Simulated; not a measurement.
# N2Nb2Cr2, PBE: a self-consistent calculation at fixed positions

Program: an electronic-structure code (development build), plane waves with its own PAW datasets. The cell is strained, with displaced atoms. It was generated, and needn't be a real material.

## Input

Lengths are in Å, energies in eV and positions fractional. Keys for the starting density, mixing and convergence are left out.

```yaml
crystal:
  lattice:
    - [3.047043, 0.011753, 0.090348]
    - [0.011753, 3.01959, -0.012835]
    - [0.219876, -0.031236, 7.317715]
  atoms:
    - { symbol: "N", position: [0.962988, 0.430906, 0.314745] }
    - { symbol: "N", position: [0.534692, 0.018875, 0.656054] }
    - { symbol: Nb, position: [0.983036, 0.481676, 0.667691] }
    - { symbol: Nb, position: [0.46402, 0.005674, 0.327637] }
    - { symbol: Cr, position: [0.019728, 0.559708, 0.079691] }
    - { symbol: Cr, position: [0.509395, 0.98992, 0.895646] }
kpoints:
  mp_grid: { grid: [6, 6, 3], shift: [0.5, 0.0, 0.0] }
magnetization:
  spin_polarized: false
scf:
  occupations: { method: gaussian, width: 0.0116 }
  lower_state_search: "off"
hamiltonian:
  pseudopotentials: { kind: paw }
  xc: pbe
basis:
  ecutwfc: 420
```

## Result

- Free energy: -16630.6392 eV per cell, -2771.7732 eV per atom (its zero depends on the PAW datasets)
- Energy extrapolated to zero smearing: -16630.6389 eV per cell
- Valence electrons: 64
- k-points at the start of the run: 54
- Spin: not polarised

Electrons near each atom are the smooth valence density's integral over a sphere (radii in Å: N 1.02, Nb 1.40, Cr 1.40). The spheres may overlap, only waves up to 11 Å⁻¹ are summed, and the values aren't ionic charges.

| Atom | Electrons |
|---|---|
| N 1 | 5.27 |
| N 2 | 5.29 |
| Nb 3 | 11.91 |
| Nb 4 | 11.89 |
| Cr 5 | 14.26 |
| Cr 6 | 14.38 |

Long-wave Fourier components of the smooth valence density, as the integral over the cell of the density times exp(-iG·r), in electrons:

| h k l | d, Å | Re | Im |
|---|---|---|---|
| 0 0 1 | 7.308 | 6.25 | 1.11 |
| 0 0 2 | 3.654 | -4.50 | 0.32 |
| 1 0 0 | 3.043 | 0.06 | 0.14 |
| 0 1 0 | 3.019 | 0.98 | 1.18 |
| 1 0 1 | 2.871 | -1.68 | -5.19 |
| 0 1 -1 | 2.799 | -1.43 | 0.84 |
| 0 1 1 | 2.782 | 0.03 | 8.31 |
| 1 0 -1 | 2.751 | 3.55 | 3.41 |
| 0 0 3 | 2.436 | 13.1 | 1.34 |
| 1 0 2 | 2.410 | 1.81 | -19.0 |
| 0 1 -2 | 2.338 | -3.62 | -14.5 |
| 0 1 2 | 2.317 | 0.60 | 20.2 |
| 1 0 -2 | 2.272 | 1.33 | 16.4 |
| 1 1 0 | 2.152 | -25.7 | 0.94 |

This state isn't known to be the ground state. Spin polarisation was switched off, and a magnetic state may lie much lower.
